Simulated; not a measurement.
# AsBrBa2, a composed functional: a self-consistent calculation at fixed positions

Program: an electronic-structure code (development build), plane waves with its own PAW datasets. The cell is a known structure type with other elements put in, at an estimated volume. It was generated, and needn't be a real material.

## Input

Lengths are in Å, energies in eV and positions fractional. Keys for the starting density, mixing and convergence are left out.

```yaml
crystal:
  lattice:
    - [2.340791, 4.054365, 0.0]
    - [-2.340791, 4.054365, 0.0]
    - [-2.340791, 1.351452, 7.652683]
  atoms:
    - { symbol: As, position: [0.5, 0.0, 0.5] }
    - { symbol: Br, position: [0.0, 0.0, 0.0] }
    - { symbol: Ba, position: [0.245, 0.51, 0.735] }
    - { symbol: Ba, position: [0.755, 0.49, 0.265] }
kpoints:
  mp_grid: { grid: [5, 5, 3], shift: [0.0, 0.5, 0.5] }
magnetization:
  spin_polarized: false
scf:
  occupations: { method: fermi_dirac }
  lower_state_search: "off"
hamiltonian:
  pseudopotentials: { kind: paw }
  xc: { exchange: r2scan, correlation: pbesol }
basis:
  ecutwfc: 500
```

## Result

- Free energy: -19626.2846 eV per cell, -4906.5711 eV per atom (its zero depends on the PAW datasets)
- Energy extrapolated to zero smearing: -19626.2843 eV per cell
- Valence electrons: 42
- k-points at the start of the run: 24
- Spin: not polarised

Electrons near each atom are the smooth valence density's integral over a sphere (radii in Å: As 1.40, Br 1.40, Ba 1.40). The spheres may overlap, only waves up to 11 Å⁻¹ are summed, and the values aren't ionic charges.

| Atom | Electrons |
|---|---|
| As 1 | 14.15 |
| Br 2 | 6.18 |
| Ba 3 | 7.37 |
| Ba 4 | 7.37 |

Long-wave Fourier components of the smooth valence density, as its integral over the cell times exp(-iG·r), in electrons:

| h k l | d, Å | Re | Im |
|---|---|---|---|
| 0 0 1 | 7.653 | -9.78 | 0.00 |
| 0 1 1 | 3.993 | -7.36 | 0.00 |
| 1 0 0 | 3.993 | -7.36 | 0.00 |
| 1 1 0 | 3.993 | -7.36 | 0.00 |
| 0 0 2 | 3.826 | 6.18 | 0.00 |
| 0 1 0 | 3.823 | 6.11 | 0.00 |
| 1 0 -1 | 3.823 | 6.11 | 0.00 |
| 1 1 1 | 3.823 | 6.11 | 0.00 |
| 1 0 1 | 3.312 | 22.3 | 0.00 |
| 0 1 2 | 3.312 | 22.3 | 0.00 |
| 1 1 -1 | 3.312 | 22.3 | 0.00 |
| 0 1 -1 | 3.039 | -6.17 | 0.00 |
| 1 0 -2 | 3.039 | -6.17 | 0.00 |
| 1 1 2 | 3.039 | -6.17 | 0.00 |

This state isn't known to be the ground state.
